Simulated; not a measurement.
# Hg2Cl4, revPBE: a self-consistent calculation at fixed positions

Program: an electronic-structure code (development build), plane waves with its own PAW datasets. The cell is a known structure type with other elements put in, at an estimated volume, with no exact symmetry. It was generated, and needn't be a real material.

## Input

Lengths are in Å, energies in eV and positions fractional. Keys for the starting density, mixing and convergence are left out.

```yaml
crystal:
  lattice:
    - [2.26371796, 3.31112327, -0.01478232]
    - [2.25938606, -3.30817592, 0.01971988]
    - [-0.01330864, 0.06328188, -12.16910011]
  atoms:
    - { symbol: Hg, position: [0.167263, 0.857432, 0.508514] }
    - { symbol: Hg, position: [0.878532, 0.131559, 0.990476] }
    - { symbol: Cl, position: [0.959799, 0.117852, 0.641523] }
    - { symbol: Cl, position: [0.167668, 0.905492, 0.141756] }
    - { symbol: Cl, position: [0.578886, 0.370223, 0.864635] }
    - { symbol: Cl, position: [0.437639, 0.569252, 0.369958] }
kpoints:
  mp_grid: { grid: [5, 5, 2], shift: [0.5, 0.5, 0.5] }
magnetization:
  spin_polarized: false
scf:
  occupations: { method: fermi_dirac, width: 0.0209 }
  lower_state_search: "off"
hamiltonian:
  pseudopotentials: { kind: paw }
  xc: revpbe
basis:
  ecutwfc: 420
```

## Result

- Free energy: -31979.9335 eV per cell, -5329.9889 eV per atom (its zero depends on the PAW datasets)
- Energy extrapolated to zero smearing: -31979.9335 eV per cell
- Valence electrons: 68
- k-points at the start of the run: 25
- Spin: not polarised

Electrons near each atom are the smooth valence density's integral over a sphere (radii in Å: Hg 1.40, Cl 1.28). The spheres may overlap, only waves up to 11 Å⁻¹ are summed, and the values aren't ionic charges.

| Atom | Electrons |
|---|---|
| Hg 1 | 18.55 |
| Hg 2 | 18.43 |
| Cl 3 | 6.27 |
| Cl 4 | 6.11 |
| Cl 5 | 6.19 |
| Cl 6 | 6.13 |

Long-wave Fourier components of the smooth valence density, as the integral over the cell of the density times exp(-iG·r), in electrons:

| h k l | d, Å | Re | Im |
|---|---|---|---|
| 0 0 1 | 12.169 | -0.18 | 2.29 |
| 0 0 2 | 6.084 | 31.0 | 0.37 |
| 0 0 3 | 4.056 | -0.35 | 4.72 |
| 1 0 0 | 3.737 | 16.1 | -4.91 |
| 0 1 0 | 3.732 | 18.7 | -1.24 |
| 1 0 1 | 3.576 | -4.27 | 24.0 |
| 0 1 -1 | 3.576 | -6.07 | -22.7 |
| 1 0 -1 | 3.568 | 8.47 | 18.8 |
| 0 1 1 | 3.560 | 9.45 | -19.9 |
| 1 -1 0 | 3.309 | 0.44 | -0.62 |
| 1 -1 1 | 3.202 | 1.23 | 16.8 |
| 0 1 -2 | 3.192 | 13.2 | 12.5 |
| 1 0 2 | 3.190 | 10.3 | -13.8 |
| 1 -1 -1 | 3.185 | 2.57 | 16.0 |

This state isn't known to be the ground state.
